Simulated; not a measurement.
# Mo2F4Li, PBE: a self-consistent calculation at fixed positions

Program: an electronic-structure code (development build), plane waves with its own PAW datasets. The cell is a crystal's, with a point defect. It was generated, and needn't be a real material.

## Input

Lengths are in Å, energies in eV and positions fractional. Keys for the starting density, mixing and convergence are left out.

```yaml
crystal:
  lattice:
    - [0.005234, 3.056981, -0.067449]
    - [4.068923, -1.5213, 0.049228]
    - [-0.694476, 1.664801, -6.167966]
  atoms:
    - { symbol: Mo, position: [0.840693, 0.381766, 0.703491], spin: 2.0 }
    - { symbol: Mo, position: [0.131319, 0.610026, 0.295632], spin: -2.0 }
    - { symbol: F, position: [0.20936, 0.252148, 0.939707] }
    - { symbol: F, position: [0.816333, 0.746337, 0.033997] }
    - { symbol: F, position: [0.613109, 0.823346, 0.596396] }
    - { symbol: F, position: [0.411994, 0.249281, 0.388593] }
    - { symbol: Li, position: [0.514548, 0.068466, 0.028921] }
kpoints:
  mp_grid: { grid: [6, 5, 3], shift: [0.0, 0.0, 0.0] }
magnetization:
  spin_polarized: true
scf:
  occupations: { method: tetrahedron }
hamiltonian:
  pseudopotentials: { kind: paw }
  xc: pbe
basis:
  ecutwfc: 420
```

## Result

- Free energy: -13345.0703 eV per cell, -1906.4386 eV per atom (its zero depends on the PAW datasets)
- Valence electrons: 59
- k-points at the start of the run: 46
- Spin: collinear
- Total spin moment of the cell: about -0.1 μB

Electrons near each atom are the smooth valence density's integral over a sphere (radii in Å: Mo 1.40, F 0.96, Li 1.40). The spheres may overlap, only waves up to 11 Å⁻¹ are summed, and the values aren't ionic charges. The spin moments are the program's own, from other spheres that don't overlap.

| Atom | Electrons | Spin moment, μB |
|---|---|---|
| Mo 1 | 12.53 | 1.52 |
| Mo 2 | 12.51 | -1.71 |
| F 3 | 6.80 | 0.02 |
| F 4 | 6.74 | -0.02 |
| F 5 | 6.69 | 0.01 |
| F 6 | 6.71 | -0.02 |
| Li 7 | 4.37 | 0.00 |

Long-wave Fourier components of the smooth valence density, as its integral over the cell times exp(-iG·r), in electrons:

| h k l | d, Å | Re | Im |
|---|---|---|---|
| 0 0 1 | 6.127 | -2.24 | 0.08 |
| 0 1 0 | 4.044 | -10.4 | -1.91 |
| 0 1 -1 | 3.572 | -4.51 | -1.74 |
| 0 1 1 | 3.207 | 10.2 | 1.08 |
| 0 0 2 | 3.063 | 0.38 | 0.98 |
| 1 -1 1 | 2.828 | 4.55 | -1.58 |
| 1 0 1 | 2.791 | -5.98 | -0.87 |
| 1 0 0 | 2.790 | 2.08 | 1.30 |
| 1 -1 0 | 2.726 | -1.85 | -1.67 |
| 0 1 -2 | 2.592 | 0.90 | 3.84 |
| 1 -1 2 | 2.433 | 21.6 | 3.24 |
| 1 0 2 | 2.346 | 8.41 | 1.35 |
| 1 0 -1 | 2.346 | 14.6 | -0.78 |
| 0 1 2 | 2.315 | 18.2 | -1.33 |

This state isn't known to be the ground state.
